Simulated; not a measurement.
# Si2LaAl2, a composed functional: a self-consistent calculation at fixed positions

Program: an electronic-structure code (development build), plane waves with its own PAW datasets. The cell is a known structure type with other elements put in, at an estimated volume. It was generated, and needn't be a real material.

## Input

Lengths are in Å, energies in eV and positions fractional. Keys for the starting density, mixing and convergence are left out.

```yaml
crystal:
  lattice:
    - [0.0, 4.000261, 0.0]
    - [4.000261, 0.0, 0.0]
    - [2.00013, 2.00013, -5.225453]
  atoms:
    - { symbol: Si, position: [0.3786, 0.3786, 0.2428] }
    - { symbol: Si, position: [0.6214, 0.6214, 0.7572] }
    - { symbol: La, position: [0.0, 0.0, 0.0] }
    - { symbol: Al, position: [0.75, 0.25, 0.5] }
    - { symbol: Al, position: [0.25, 0.75, 0.5] }
kpoints:
  mp_grid: { grid: [5, 5, 4], shift: [0.5, 0.5, 0.5] }
magnetization:
  spin_polarized: false
scf:
  occupations: { method: fermi_dirac }
  lower_state_search: "off"
hamiltonian:
  pseudopotentials: { kind: paw }
  xc: { exchange: { pbe: 0.53, rpbe: 0.47 }, correlation: vwn5 }
basis:
  ecutwfc: 420
```

## Result

- Free energy: -8727.5315 eV per cell, -1745.5063 eV per atom (its zero depends on the PAW datasets)
- Energy extrapolated to zero smearing: -8727.4916 eV per cell
- Valence electrons: 25
- k-points at the start of the run: 30
- Spin: not polarised

Electrons near each atom are the smooth valence density's integral over a sphere (radii in Å: Si 1.40, La 1.40, Al 1.40). The spheres may overlap, only waves up to 11 Å⁻¹ are summed, and the values aren't ionic charges.

| Atom | Electrons |
|---|---|
| Si 1 | 3.85 |
| Si 2 | 3.85 |
| La 3 | 8.43 |
| Al 4 | 2.60 |
| Al 5 | 2.60 |

Long-wave Fourier components of the smooth valence density, as the integral over the cell of the density times exp(-iG·r), in electrons:

| h k l | d, Å | Re | Im |
|---|---|---|---|
| 0 0 1 | 5.226 | 4.23 | 0.00 |
| 0 1 0 | 3.736 | 2.91 | 0.00 |
| 0 1 1 | 3.736 | 2.91 | 0.00 |
| 1 0 0 | 3.736 | 2.91 | 0.00 |
| 1 0 1 | 3.736 | 2.91 | 0.00 |
| 1 1 1 | 2.829 | 4.76 | 0.00 |
| 1 -1 0 | 2.829 | 4.76 | 0.00 |
| 0 1 2 | 2.627 | 4.18 | 0.00 |
| 0 1 -1 | 2.627 | 4.18 | 0.00 |
| 1 0 2 | 2.627 | 4.18 | 0.00 |
| 1 0 -1 | 2.627 | 4.18 | 0.00 |
| 0 0 2 | 2.613 | 1.98 | 0.00 |
| 1 1 0 | 2.487 | 3.05 | 0.00 |
| 1 1 2 | 2.487 | 3.05 | 0.00 |

This state isn't known to be the ground state.
